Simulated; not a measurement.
# MnPtSb, PBE: a self-consistent calculation at fixed positions

Program: an electronic-structure code (development build), plane waves with its own PAW datasets. The cell is strained, with displaced atoms. It was generated, and needn't be a real material.

## Input

Lengths are in Å, energies in eV and positions fractional. Keys for the starting density, mixing and convergence are left out.

```yaml
crystal:
  lattice:
    - [0.024963, 3.068871, 2.932433]
    - [3.153201, -0.005283, 2.962679]
    - [3.18431, 3.130226, -0.036392]
  atoms:
    - { symbol: Mn, position: [0.35242, 0.251133, 0.178396] }
    - { symbol: Pt, position: [0.474053, 0.526658, 0.497634] }
    - { symbol: Sb, position: [0.961526, 0.070183, 0.022322] }
kpoints:
  mp_grid: { grid: [5, 5, 5], shift: [0.5, 0.5, 0.5] }
magnetization:
  spin_polarized: false
scf:
  occupations: { method: fermi_dirac }
  lower_state_search: "off"
hamiltonian:
  pseudopotentials: { kind: paw }
  xc: pbe
basis:
  ecutwfc: 420
```

## Result

- Free energy: -22904.6662 eV per cell, -7634.8887 eV per atom (its zero depends on the PAW datasets)
- Energy extrapolated to zero smearing: -22904.5985 eV per cell
- Valence electrons: 48
- k-points at the start of the run: 63
- Spin: not polarised

Electrons near each atom are the smooth valence density's integral over a sphere (radii in Å: Mn 1.40, Pt 1.40, Sb 1.40). The spheres may overlap, only waves up to 11 Å⁻¹ are summed, and the values aren't ionic charges.

| Atom | Electrons |
|---|---|
| Mn 1 | 15.03 |
| Pt 2 | 16.94 |
| Sb 3 | 13.36 |

Long-wave Fourier components of the smooth valence density, as its integral over the cell times exp(-iG·r), in electrons:

| h k l | d, Å | Re | Im |
|---|---|---|---|
| 0 0 1 | 3.596 | 2.53 | -11.9 |
| 0 1 0 | 3.550 | -3.23 | -13.6 |
| 1 1 1 | 3.538 | -0.69 | 7.72 |
| 1 0 0 | 3.502 | -9.40 | -8.63 |
| 0 1 1 | 3.156 | 9.18 | -11.5 |
| 1 0 1 | 3.101 | 9.56 | 5.00 |
| 1 1 0 | 2.965 | 11.1 | 4.57 |
| 1 1 2 | 2.232 | 21.6 | -0.81 |
| 1 -1 0 | 2.192 | 18.5 | 1.60 |
| 0 1 -1 | 2.167 | 20.7 | -6.84 |
| 1 0 -1 | 2.163 | 16.7 | -3.71 |
| 1 2 1 | 2.159 | 19.7 | -7.31 |
| 2 1 1 | 2.120 | 18.2 | -5.27 |
| 0 1 2 | 1.903 | -7.25 | 1.52 |

This state isn't known to be the ground state.
